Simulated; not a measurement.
# N4Be4Pd2, a composed functional: a self-consistent calculation at fixed positions

Program: an electronic-structure code (development build), plane waves with its own PAW datasets. The cell is a known structure type with other elements put in, at an estimated volume. It was generated, and needn't be a real material.

## Input

Lengths are in Å, energies in eV and positions fractional. Keys for the starting density, mixing and convergence are left out.

```yaml
crystal:
  lattice:
    - [-2.60182534, 2.60182534, 3.21851665]
    - [2.60182534, -2.60182534, 3.21851665]
    - [2.60182534, 2.60182534, -3.21851665]
  atoms:
    - { symbol: "N", position: [0.3312, 0.8312, 0.1624] }
    - { symbol: "N", position: [0.8312, 0.6688, 0.5] }
    - { symbol: "N", position: [0.6688, 0.1688, 0.8376] }
    - { symbol: "N", position: [0.1688, 0.3312, 0.5] }
    - { symbol: Be, position: [0.8794, 0.3794, 0.2588] }
    - { symbol: Be, position: [0.3794, 0.1206, 0.5] }
    - { symbol: Be, position: [0.1206, 0.6206, 0.7412] }
    - { symbol: Be, position: [0.6206, 0.8794, 0.5] }
    - { symbol: Pd, position: [0.25, 0.25, 0.0] }
    - { symbol: Pd, position: [0.75, 0.75, 0.0] }
kpoints:
  mp_grid: { grid: [5, 5, 5], shift: [0.5, 0.5, 0.5] }
magnetization:
  spin_polarized: false
scf:
  occupations: { method: fermi_dirac, width: 0.041 }
  lower_state_search: "off"
hamiltonian:
  pseudopotentials: { kind: paw }
  xc: { exchange: pbe, correlation: pbe }
basis:
  ecutwfc: 420
```

## Result

- Free energy: -15851.3083 eV per cell, -1585.1308 eV per atom (its zero depends on the PAW datasets)
- Energy extrapolated to zero smearing: -15851.2995 eV per cell
- Valence electrons: 64
- k-points at the start of the run: 18
- Spin: not polarised

Electrons near each atom are the smooth valence density's integral over a sphere (radii in Å: N 1.02, Be 1.31, Pd 1.40). The spheres may overlap, only waves up to 11 Å⁻¹ are summed, and the values aren't ionic charges.

| Atom | Electrons |
|---|---|
| N 1 | 5.14 |
| N 2 | 5.14 |
| N 3 | 5.14 |
| N 4 | 5.14 |
| Be 5 | 5.02 |
| Be 6 | 5.02 |
| Be 7 | 5.02 |
| Be 8 | 5.02 |
| Pd 9 | 17.10 |
| Pd 10 | 17.10 |

Long-wave Fourier components of the smooth valence density, as its integral over the cell times exp(-iG·r), in electrons:

| h k l | d, Å | Re | Im |
|---|---|---|---|
| 0 0 1 | 3.679 | 20.9 | 0.00 |
| 1 -1 0 | 3.679 | 20.9 | 0.00 |
| 1 1 -1 | 3.219 | -6.84 | 0.00 |
| 1 -1 1 | 2.602 | 14.2 | 0.00 |
| 1 -1 -1 | 2.602 | 14.2 | 0.00 |
| 0 2 -1 | 2.422 | -22.6 | 0.00 |
| 1 1 0 | 2.422 | -22.6 | 0.00 |
| 1 1 -2 | 2.422 | -22.6 | 0.00 |
| 2 0 -1 | 2.422 | -22.6 | 0.00 |
| 1 0 1 | 2.188 | -6.69 | 0.00 |
| 0 1 1 | 2.188 | 6.69 | 0.00 |
| 0 1 -2 | 2.188 | -6.69 | 0.00 |
| 1 0 -2 | 2.188 | 6.69 | 0.00 |
| 1 -2 0 | 2.188 | -6.69 | 0.00 |

This state isn't known to be the ground state.
